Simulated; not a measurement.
# Au2La2Sb2, r2SCAN: a self-consistent calculation at fixed positions

Program: an electronic-structure code (development build), plane waves with its own PAW datasets. The cell is a known structure type with other elements put in, at an estimated volume. It was generated, and needn't be a real material.

## Input

Lengths are in Å, energies in eV and positions fractional. Keys for the starting density, mixing and convergence are left out.

```yaml
crystal:
  lattice:
    - [2.347062, 4.065228, 0.0]
    - [-2.347062, 4.065228, 0.0]
    - [0.0, 0.0, 7.938023]
  atoms:
    - { symbol: Au, position: [0.3333, 0.3334, 0.25] }
    - { symbol: Au, position: [0.6666, 0.6667, 0.75] }
    - { symbol: La, position: [0.0, 0.0, 0.0] }
    - { symbol: La, position: [0.0, 0.0, 0.5] }
    - { symbol: Sb, position: [0.3333, 0.3334, 0.75] }
    - { symbol: Sb, position: [0.6666, 0.6667, 0.25] }
kpoints:
  mp_grid: { grid: [5, 5, 3], shift: [0.0, 0.0, 0.0] }
magnetization:
  spin_polarized: false
scf:
  occupations: { method: cold, width: 0.0713 }
  lower_state_search: "off"
hamiltonian:
  pseudopotentials: { kind: paw }
  xc: r2scan
basis:
  ecutwfc: 500
```

## Result

- Free energy: -51860.5841 eV per cell, -8643.4307 eV per atom (its zero depends on the PAW datasets)
- Energy extrapolated to zero smearing: -51860.5842 eV per cell
- Valence electrons: 90
- k-points at the start of the run: 18
- Spin: not polarised

Electrons near each atom are the smooth valence density's integral over a sphere (radii in Å: Au 1.40, La 1.40, Sb 1.40). The spheres may overlap, only waves up to 11 Å⁻¹ are summed, and the values aren't ionic charges.

| Atom | Electrons |
|---|---|
| Au 1 | 18.00 |
| Au 2 | 18.00 |
| La 3 | 8.18 |
| La 4 | 8.18 |
| Sb 5 | 13.31 |
| Sb 6 | 13.31 |

Long-wave Fourier components of the smooth valence density, as its integral over the cell times exp(-iG·r), in electrons:

| h k l | d, Å | Re | Im |
|---|---|---|---|
| 0 1 0 | 4.065 | -13.5 | 0.01 |
| 1 0 0 | 4.065 | -13.5 | -0.01 |
| 1 1 0 | 4.065 | -13.5 | 0.00 |
| 0 0 2 | 3.969 | -38.4 | 0.00 |
| 0 1 1 | 3.618 | -5.70 | 0.00 |
| 0 1 -1 | 3.618 | 5.70 | 0.00 |
| 1 0 1 | 3.618 | -5.70 | 0.00 |
| 1 0 -1 | 3.618 | 5.70 | 0.00 |
| 1 1 1 | 3.618 | 5.70 | 0.00 |
| 1 1 -1 | 3.618 | -5.70 | 0.00 |
| 0 1 2 | 2.840 | 26.7 | -0.01 |
| 0 1 -2 | 2.840 | 26.7 | -0.01 |
| 1 0 2 | 2.840 | 26.7 | 0.01 |
| 1 0 -2 | 2.840 | 26.7 | 0.01 |

This state isn't known to be the ground state.
